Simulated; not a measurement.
# Fe2Sb2, r2SCAN: a self-consistent calculation at fixed positions

Program: an electronic-structure code (development build), plane waves with its own PAW datasets. The cell is a known structure type with other elements put in, at an estimated volume. It was generated, and needn't be a real material.

## Input

Lengths are in Å, energies in eV and positions fractional. Keys for the starting density, mixing and convergence are left out.

```yaml
crystal:
  lattice:
    - [5.70376348, 2.85188174, 2.85188174]
    - [2.85188174, 5.70376348, 2.85188174]
    - [2.85188174, 2.85188174, 5.70376348]
  atoms:
    - { symbol: Fe, position: [0.0, 0.0, 0.0], spin: 5.0 }
    - { symbol: Fe, position: [0.5, 0.5, 0.5], spin: -5.0 }
    - { symbol: Sb, position: [0.25, 0.25, 0.25] }
    - { symbol: Sb, position: [0.75, 0.75, 0.75] }
kpoints:
  mp_grid: { grid: [5, 5, 5], shift: [0.0, 0.0, 0.0] }
magnetization:
  spin_polarized: true
scf:
  occupations: { method: fermi_dirac, width: 0.0587 }
hamiltonian:
  pseudopotentials: { kind: paw }
  xc: r2scan
basis:
  ecutwfc: 500
```

## Result

- Free energy: -21968.1275 eV per cell, -5492.0319 eV per atom (its zero depends on the PAW datasets)
- Energy extrapolated to zero smearing: -21968.1097 eV per cell
- Valence electrons: 62
- k-points at the start of the run: 19
- Spin: collinear
- Total spin moment of the cell: about 0.0 μB

Electrons near each atom are the smooth valence density's integral over a sphere (radii in Å: Fe 1.40, Sb 1.40). The spheres may overlap, only waves up to 11 Å⁻¹ are summed, and the values aren't ionic charges. The spin moments are the program's own, from other spheres that don't overlap.

| Atom | Electrons | Spin moment, μB |
|---|---|---|
| Fe 1 | 15.04 | 3.37 |
| Fe 2 | 15.04 | -3.37 |
| Sb 3 | 13.10 | 0.00 |
| Sb 4 | 13.10 | 0.00 |

Long-wave Fourier components of the smooth valence density, as its integral over the cell times exp(-iG·r), in electrons:

| h k l | d, Å | Re | Im |
|---|---|---|---|
| 2 2 2 | 3.293 | 4.65 | 0.00 |
| 1 0 1 | 3.293 | 4.65 | 0.00 |
| 1 1 0 | 3.293 | 4.65 | 0.00 |
| 0 1 1 | 3.293 | 4.65 | 0.00 |
| 1 1 2 | 2.852 | 38.9 | 0.00 |
| 1 2 1 | 2.852 | 38.9 | 0.00 |
| 2 1 1 | 2.852 | 38.9 | 0.00 |
| 3 3 2 | 2.017 | 28.7 | 0.00 |
| 0 1 -1 | 2.017 | 28.7 | 0.00 |
| 1 0 -1 | 2.017 | 28.7 | 0.00 |
| 1 -1 0 | 2.017 | 28.7 | 0.00 |
| 2 3 3 | 2.017 | 28.7 | 0.00 |
| 3 2 3 | 2.017 | 28.7 | 0.00 |
| 2 1 3 | 1.720 | 4.84 | 0.00 |

This state isn't known to be the ground state.
